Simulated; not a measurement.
# Si2Co2Er, r2SCAN: a self-consistent calculation at fixed positions

Program: an electronic-structure code (development build), plane waves with its own PAW datasets. The cell is a known structure type with other elements put in, at an estimated volume. It was generated, and needn't be a real material.

## Input

Lengths are in Å, energies in eV and positions fractional. Keys for the starting density, mixing and convergence are left out.

```yaml
crystal:
  lattice:
    - [0.0, 3.915791, 0.0]
    - [3.915791, 0.0, 0.0]
    - [1.957895, 1.957895, -4.772188]
  atoms:
    - { symbol: Si, position: [0.378, 0.378, 0.244] }
    - { symbol: Si, position: [0.622, 0.622, 0.756] }
    - { symbol: Co, position: [0.75, 0.25, 0.5] }
    - { symbol: Co, position: [0.25, 0.75, 0.5] }
    - { symbol: Er, position: [0.0, 0.0, 0.0] }
kpoints:
  mp_grid: { grid: [5, 5, 4], shift: [0.0, 0.0, 0.5] }
magnetization:
  spin_polarized: false
scf:
  occupations: { method: methfessel_paxton, width: 0.097 }
hamiltonian:
  pseudopotentials: { kind: paw }
  xc: r2scan
basis:
  ecutwfc: 500
```

## Result

- Free energy: -23641.0185 eV per cell, -4728.2037 eV per atom (its zero depends on the PAW datasets)
- Energy extrapolated to zero smearing: -23641.0135 eV per cell
- Valence electrons: 64
- k-points at the start of the run: 50 (the crystal's symmetry wasn't imposed)
- Spin: not polarised

Electrons near each atom are the smooth valence density's integral over a sphere (radii in Å: Si 1.40, Co 1.39, Er 1.40). The spheres may overlap, only waves up to 11 Å⁻¹ are summed, and the values aren't ionic charges.

| Atom | Electrons |
|---|---|
| Si 1 | 3.85 |
| Si 2 | 3.85 |
| Co 3 | 17.08 |
| Co 4 | 17.08 |
| Er 5 | 20.04 |

Long-wave Fourier components of the smooth valence density, as its integral over the cell times exp(-iG·r), in electrons:

| h k l | d, Å | Re | Im |
|---|---|---|---|
| 0 0 1 | 4.772 | -11.6 | 0.00 |
| 0 1 0 | 3.623 | 13.8 | 0.00 |
| 1 0 0 | 3.623 | 13.8 | 0.00 |
| 0 1 1 | 3.623 | 13.8 | 0.00 |
| 1 0 1 | 3.623 | 13.8 | 0.00 |
| 1 -1 0 | 2.769 | -8.82 | 0.00 |
| 1 1 1 | 2.769 | -8.82 | 0.00 |
| 0 1 -1 | 2.469 | 13.2 | 0.00 |
| 1 0 -1 | 2.469 | 13.2 | 0.00 |
| 0 1 2 | 2.469 | 13.2 | 0.00 |
| 1 0 2 | 2.469 | 13.2 | 0.00 |
| 1 1 0 | 2.395 | 34.3 | 0.00 |
| 1 -1 1 | 2.395 | 34.3 | 0.00 |
| 1 -1 -1 | 2.395 | 34.3 | 0.00 |

This state isn't known to be the ground state.
